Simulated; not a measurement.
# ZnAs2F6, r2SCAN: a self-consistent calculation at fixed positions

Program: an electronic-structure code (development build), plane waves with its own PAW datasets. The cell is a known structure type with other elements put in, then strained and with its atoms displaced. It was generated, and needn't be a real material.

## Input

Lengths are in Å, energies in eV and positions fractional. Keys for the starting density, mixing and convergence are left out.

```yaml
crystal:
  lattice:
    - [4.92506, -0.006131, 0.012073]
    - [-2.46784, 4.286139, -0.004234]
    - [0.012171, 0.002098, 5.000882]
  atoms:
    - { symbol: Zn, position: [0.995832, 0.00993, 0.992558] }
    - { symbol: As, position: [0.344179, 0.677275, 0.494366] }
    - { symbol: As, position: [0.663463, 0.332035, 0.500283] }
    - { symbol: F, position: [0.61179, 0.992816, 0.301184] }
    - { symbol: F, position: [0.012725, 0.627375, 0.290263] }
    - { symbol: F, position: [0.363987, 0.369429, 0.287537] }
    - { symbol: F, position: [0.007666, 0.383123, 0.709281] }
    - { symbol: F, position: [0.371635, 0.983142, 0.713801] }
    - { symbol: F, position: [0.625765, 0.626388, 0.71684] }
kpoints:
  mp_grid: { grid: [4, 4, 4], shift: [0.5, 0.0, 0.0] }
magnetization:
  spin_polarized: false
scf:
  occupations: { method: fermi_dirac }
  lower_state_search: "off"
hamiltonian:
  pseudopotentials: { kind: paw }
  xc: r2scan
basis:
  ecutwfc: 500
```

## Result

- Free energy: -17901.7145 eV per cell, -1989.0794 eV per atom (its zero depends on the PAW datasets)
- Energy extrapolated to zero smearing: -17901.7134 eV per cell
- Valence electrons: 84
- k-points at the start of the run: 32
- Spin: not polarised

Electrons near each atom are the smooth valence density's integral over a sphere (radii in Å: Zn 1.40, As 1.40, F 0.96). The spheres may overlap, only waves up to 11 Å⁻¹ are summed, and the values aren't ionic charges.

| Atom | Electrons |
|---|---|
| Zn 1 | 11.19 |
| As 2 | 16.08 |
| As 3 | 15.31 |
| F 4 | 6.93 |
| F 5 | 6.86 |
| F 6 | 6.85 |
| F 7 | 6.85 |
| F 8 | 6.87 |
| F 9 | 6.85 |

Long-wave Fourier components of the smooth valence density, as its integral over the cell times exp(-iG·r), in electrons:

| h k l | d, Å | Re | Im |
|---|---|---|---|
| 0 0 1 | 5.001 | -23.9 | 0.29 |
| 0 1 0 | 4.283 | -6.27 | 0.83 |
| 1 -1 0 | 4.274 | -7.58 | 1.58 |
| 1 0 0 | 4.265 | -7.73 | -1.00 |
| 1 -1 1 | 3.255 | 21.1 | 0.83 |
| 0 1 1 | 3.254 | 19.0 | -0.66 |
| 1 0 1 | 3.253 | 20.0 | 0.71 |
| 0 1 -1 | 3.252 | 19.7 | -1.27 |
| 1 -1 -1 | 3.243 | 20.8 | -0.25 |
| 1 0 -1 | 3.238 | 22.2 | -0.47 |
| 0 0 2 | 2.500 | -0.36 | 2.26 |
| 1 -2 0 | 2.473 | 11.1 | 2.38 |
| 1 1 0 | 2.468 | 10.7 | -1.38 |
| 2 -1 0 | 2.462 | 12.1 | 0.91 |

This state isn't known to be the ground state.
